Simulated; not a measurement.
# SrSi2Ir2, HSE06: a self-consistent calculation at fixed positions

Program: an electronic-structure code (development build), plane waves with its own PAW datasets. The cell is a known structure type with other elements put in, then strained and with its atoms displaced. It was generated, and needn't be a real material.

## Input

Lengths are in Å, energies in eV and positions fractional. Keys for the starting density, mixing and convergence are left out.

```yaml
crystal:
  lattice:
    - [-0.025964, 4.000567, -0.00542]
    - [4.055774, -0.025964, 0.00739]
    - [2.005737, 1.994024, -4.986603]
  atoms:
    - { symbol: Sr, position: [0.990797, 0.996756, 0.011261] }
    - { symbol: Si, position: [0.330946, 0.358868, 0.292806] }
    - { symbol: Si, position: [0.632056, 0.649538, 0.750306] }
    - { symbol: Ir, position: [0.729398, 0.221435, 0.505622] }
    - { symbol: Ir, position: [0.295733, 0.714809, 0.490194] }
kpoints:
  mp_grid: { grid: [3, 3, 2], shift: [0, 0, 0] }
magnetization:
  spin_polarized: false
scf:
  occupations: { method: fermi_dirac }
hamiltonian:
  pseudopotentials: { kind: paw }
  xc: hse06
basis:
  ecutwfc: 420
```

## Result

The hybrid ran on the mesh above. Its free energy and density were then corrected to a 5×5×4 mesh, by adding the change that a PBE run showed between the two meshes.

- Free energy: -28696.5565 eV per cell, -5739.3113 eV per atom (its zero depends on the PAW datasets)
- Valence electrons: 52
- k-points at the start of the run: 10
- Spin: not polarised

Electrons near each atom are the smooth valence density's integral over a sphere (radii in Å: Sr 1.40, Si 1.40, Ir 1.40). The spheres may overlap, only waves up to 11 Å⁻¹ are summed, and the values aren't ionic charges.

| Atom | Electrons |
|---|---|
| Sr 1 | 8.23 |
| Si 2 | 4.69 |
| Si 3 | 4.15 |
| Ir 4 | 16.60 |
| Ir 5 | 16.60 |

Long-wave Fourier components of the smooth valence density, as its integral over the cell times exp(-iG·r), in electrons:

| h k l | d, Å | Re | Im |
|---|---|---|---|
| 0 0 1 | 4.987 | -21.2 | -0.81 |
| 0 1 0 | 3.762 | 3.24 | 0.08 |
| 0 1 1 | 3.752 | 5.07 | 0.46 |
| 1 0 1 | 3.716 | 7.10 | -0.26 |
| 1 0 0 | 3.709 | -1.14 | 0.48 |
| 1 -1 0 | 2.866 | -11.6 | 5.69 |
| 1 1 1 | 2.830 | -12.4 | -2.62 |
| 0 1 -1 | 2.576 | 4.38 | 0.34 |
| 0 1 2 | 2.567 | 2.74 | -1.22 |
| 1 0 2 | 2.560 | 2.83 | -0.35 |
| 1 0 -1 | 2.554 | 8.91 | 0.35 |
| 0 0 2 | 2.494 | 18.3 | 0.24 |
| 1 -1 1 | 2.490 | 18.7 | -4.37 |
| 1 -1 -1 | 2.481 | 18.1 | -4.19 |

This state isn't known to be the ground state.
